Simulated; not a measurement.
# Cl6Ti2, r2SCAN: a self-consistent calculation at fixed positions

Program: an electronic-structure code (development build), plane waves with its own PAW datasets. The cell is a known structure type with other elements put in, at an estimated volume. It was generated, and needn't be a real material.

## Input

Lengths are in Å, energies in eV and positions fractional. Keys for the starting density, mixing and convergence are left out.

```yaml
crystal:
  lattice:
    - [6.9241, 0.0, 0.0]
    - [-3.46205, 1.998812, 5.794553]
    - [-3.46205, -5.996448, 0.0]
  atoms:
    - { symbol: Cl, position: [0.0603, 0.75, 0.25] }
    - { symbol: Cl, position: [0.9397, 0.75, 0.6897] }
    - { symbol: Cl, position: [0.5, 0.75, 0.8103] }
    - { symbol: Cl, position: [0.9397, 0.25, 0.75] }
    - { symbol: Cl, position: [0.0603, 0.25, 0.3103] }
    - { symbol: Cl, position: [0.5, 0.25, 0.1897] }
    - { symbol: Ti, position: [0.0, 0.0, 0.0] }
    - { symbol: Ti, position: [0.0, 0.5, 0.5] }
kpoints:
  mp_grid: { grid: [4, 3, 3], shift: [0.5, 0.0, 0.5] }
magnetization:
  spin_polarized: false
scf:
  occupations: { method: fermi_dirac }
  lower_state_search: "off"
hamiltonian:
  pseudopotentials: { kind: paw }
  xc: r2scan
basis:
  ecutwfc: 500
```

## Result

- Free energy: -11523.1812 eV per cell, -1440.3977 eV per atom (its zero depends on the PAW datasets)
- Energy extrapolated to zero smearing: -11523.0454 eV per cell
- Valence electrons: 66
- k-points at the start of the run: 18
- Spin: not polarised

Electrons near each atom are the smooth valence density's integral over a sphere (radii in Å: Cl 1.28, Ti 1.40). The spheres may overlap, only waves up to 11 Å⁻¹ are summed, and the values aren't ionic charges.

| Atom | Electrons |
|---|---|
| Cl 1 | 6.22 |
| Cl 2 | 6.22 |
| Cl 3 | 6.22 |
| Cl 4 | 6.22 |
| Cl 5 | 6.22 |
| Cl 6 | 6.22 |
| Ti 7 | 10.53 |
| Ti 8 | 10.53 |

Long-wave Fourier components of the smooth valence density, as the integral over the cell of the density times exp(-iG·r), in electrons:

| h k l | d, Å | Re | Im |
|---|---|---|---|
| 0 1 -1 | 4.936 | 27.9 | 0.00 |
| 1 -1 -1 | 4.936 | 27.9 | 0.00 |
| 1 0 0 | 4.936 | 27.9 | 0.00 |
| 1 -2 0 | 3.519 | 8.50 | 0.00 |
| 0 1 1 | 3.519 | 8.50 | 0.00 |
| 1 1 -1 | 3.519 | 8.50 | 0.00 |
| 1 -1 1 | 3.462 | 6.25 | 0.00 |
| 1 0 -2 | 3.462 | 6.24 | 0.00 |
| 2 -1 -1 | 3.462 | 6.25 | 0.00 |
| 1 0 1 | 2.972 | -9.76 | 0.00 |
| 1 -2 1 | 2.972 | 9.76 | 0.00 |
| 1 -1 -2 | 2.972 | 9.76 | 0.00 |
| 2 -2 -1 | 2.972 | -9.76 | 0.00 |
| 1 1 -2 | 2.972 | -9.76 | 0.00 |

This state isn't known to be the ground state.
